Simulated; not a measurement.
# S6K2Ti, LDA: a self-consistent calculation at fixed positions

Program: an electronic-structure code (development build), plane waves with its own PAW datasets. The cell is a known structure type with other elements put in, at an estimated volume. It was generated, and needn't be a real material.

## Input

Lengths are in Å, energies in eV and positions fractional. Keys for the starting density, mixing and convergence are left out.

```yaml
crystal:
  lattice:
    - [0.0, 4.61296409, 4.61296409]
    - [4.61296409, 0.0, 4.61296409]
    - [4.61296409, 4.61296409, 0.0]
  atoms:
    - { symbol: S, position: [0.76, 0.24, 0.24] }
    - { symbol: S, position: [0.24, 0.76, 0.24] }
    - { symbol: S, position: [0.24, 0.76, 0.76] }
    - { symbol: S, position: [0.76, 0.24, 0.76] }
    - { symbol: S, position: [0.24, 0.24, 0.76] }
    - { symbol: S, position: [0.76, 0.76, 0.24] }
    - { symbol: K, position: [0.25, 0.25, 0.25] }
    - { symbol: K, position: [0.75, 0.75, 0.75] }
    - { symbol: Ti, position: [0.0, 0.0, 0.0] }
kpoints:
  mp_grid: { grid: [4, 4, 4], shift: [0.0, 0.0, 0.0] }
magnetization:
  spin_polarized: false
scf:
  occupations: { method: fermi_dirac }
  lower_state_search: "off"
hamiltonian:
  pseudopotentials: { kind: paw }
  xc: lda
basis:
  ecutwfc: 420
```

## Result

- Free energy: -10663.4273 eV per cell, -1184.8253 eV per atom (its zero depends on the PAW datasets)
- Energy extrapolated to zero smearing: -10663.3081 eV per cell
- Valence electrons: 66
- k-points at the start of the run: 8
- Spin: not polarised

Electrons near each atom are the smooth valence density's integral over a sphere (radii in Å: S 1.32, K 1.40, Ti 1.40). The spheres may overlap, only waves up to 11 Å⁻¹ are summed, and the values aren't ionic charges.

| Atom | Electrons |
|---|---|
| S 1 | 5.13 |
| S 2 | 5.13 |
| S 3 | 5.13 |
| S 4 | 5.13 |
| S 5 | 5.13 |
| S 6 | 5.13 |
| K 7 | 7.87 |
| K 8 | 7.87 |
| Ti 9 | 12.14 |

Long-wave Fourier components of the smooth valence density, as its integral over the cell times exp(-iG·r), in electrons:

| h k l | d, Å | Re | Im |
|---|---|---|---|
| 0 0 1 | 5.327 | 11.7 | 0.00 |
| 0 1 0 | 5.327 | 11.7 | 0.00 |
| 1 0 0 | 5.327 | 11.7 | 0.00 |
| 1 1 1 | 5.327 | 11.7 | 0.00 |
| 0 1 1 | 4.613 | 4.50 | 0.00 |
| 1 0 1 | 4.613 | 4.50 | 0.00 |
| 1 1 0 | 4.613 | 4.50 | 0.00 |
| 1 2 1 | 3.262 | 12.8 | 0.00 |
| 2 1 1 | 3.262 | 12.8 | 0.00 |
| 0 1 -1 | 3.262 | 12.8 | 0.00 |
| 1 0 -1 | 3.262 | 12.8 | 0.00 |
| 1 1 2 | 3.262 | 12.8 | 0.00 |
| 1 -1 0 | 3.262 | 12.8 | 0.00 |
| 0 1 2 | 2.782 | 6.56 | 0.00 |

This state isn't known to be the ground state.
